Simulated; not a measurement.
# Cl8Sc6Ir2, PBE: a self-consistent calculation at fixed positions

Program: an electronic-structure code (development build), plane waves with its own PAW datasets. The cell is a known structure type with other elements put in, at an estimated volume. It was generated, and needn't be a real material.

## Input

Lengths are in Å, energies in eV and positions fractional. Keys for the starting density, mixing and convergence are left out.

```yaml
crystal:
  lattice:
    - [6.745104, 0.0, 0.0]
    - [3.372552, -7.372564, 0.0]
    - [1.78546, 0.0, -6.504251]
  atoms:
    - { symbol: Cl, position: [0.2901, 0.2582, 0.9187] }
    - { symbol: Cl, position: [0.4517, 0.2582, 0.0813] }
    - { symbol: Cl, position: [0.7099, 0.7418, 0.0813] }
    - { symbol: Cl, position: [0.5483, 0.7418, 0.9187] }
    - { symbol: Cl, position: [0.0466, 0.7438, 0.4184] }
    - { symbol: Cl, position: [0.2096, 0.7438, 0.5816] }
    - { symbol: Cl, position: [0.9534, 0.2562, 0.5816] }
    - { symbol: Cl, position: [0.7904, 0.2562, 0.4184] }
    - { symbol: Sc, position: [0.18953, 0.62094, 0.0] }
    - { symbol: Sc, position: [0.81047, 0.37906, 0.0] }
    - { symbol: Sc, position: [0.30846, 0.38308, 0.5] }
    - { symbol: Sc, position: [0.69154, 0.61692, 0.5] }
    - { symbol: Sc, position: [0.761, 0.0, 0.7621] }
    - { symbol: Sc, position: [0.239, 0.0, 0.2379] }
    - { symbol: Ir, position: [0.27099, 0.0, 0.72876] }
    - { symbol: Ir, position: [0.72901, 0.0, 0.27124] }
kpoints:
  mp_grid: { grid: [3, 3, 3], shift: [0.0, 0.5, 0.0] }
magnetization:
  spin_polarized: false
scf:
  occupations: { method: fermi_dirac }
  lower_state_search: "off"
hamiltonian:
  pseudopotentials: { kind: paw }
  xc: pbe
basis:
  ecutwfc: 420
```

## Result

- Free energy: -45301.9813 eV per cell, -2831.3738 eV per atom (its zero depends on the PAW datasets)
- Energy extrapolated to zero smearing: -45301.7257 eV per cell
- Valence electrons: 156
- k-points at the start of the run: 10
- Spin: not polarised

Electrons near each atom are the smooth valence density's integral over a sphere (radii in Å: Cl 1.28, Sc 1.40, Ir 1.40). The spheres may overlap, only waves up to 11 Å⁻¹ are summed, and the values aren't ionic charges.

| Atom | Electrons |
|---|---|
| Cl 1 | 6.94 |
| Cl 2 | 6.94 |
| Cl 3 | 6.94 |
| Cl 4 | 6.94 |
| Cl 5 | 6.92 |
| Cl 6 | 6.92 |
| Cl 7 | 6.92 |
| Cl 8 | 6.92 |
| Sc 9 | 9.38 |
| Sc 10 | 9.38 |
| Sc 11 | 9.37 |
| Sc 12 | 9.37 |
| Sc 13 | 9.37 |
| Sc 14 | 9.37 |
| Ir 15 | 15.75 |
| Ir 16 | 15.75 |

Long-wave Fourier components of the smooth valence density, as its integral over the cell times exp(-iG·r), in electrons:

| h k l | d, Å | Re | Im |
|---|---|---|---|
| 0 1 0 | 7.373 | 19.7 | 0.00 |
| 0 0 1 | 6.504 | -2.57 | 0.00 |
| 1 0 0 | 5.951 | -2.35 | 0.00 |
| 1 1 0 | 5.951 | -2.35 | 0.00 |
| 1 0 1 | 5.040 | 8.30 | 0.00 |
| 1 1 1 | 5.040 | 8.30 | 0.00 |
| 0 1 1 | 4.877 | -2.31 | 0.00 |
| 0 1 -1 | 4.877 | -2.31 | 0.00 |
| 1 0 -1 | 3.941 | -22.6 | 0.00 |
| 1 1 -1 | 3.941 | -22.6 | 0.00 |
| 1 2 0 | 3.921 | -2.21 | 0.00 |
| 1 -1 0 | 3.921 | -2.21 | 0.00 |
| 0 2 0 | 3.686 | 6.63 | 0.00 |
| 1 2 1 | 3.624 | -3.37 | 0.00 |

This state isn't known to be the ground state.
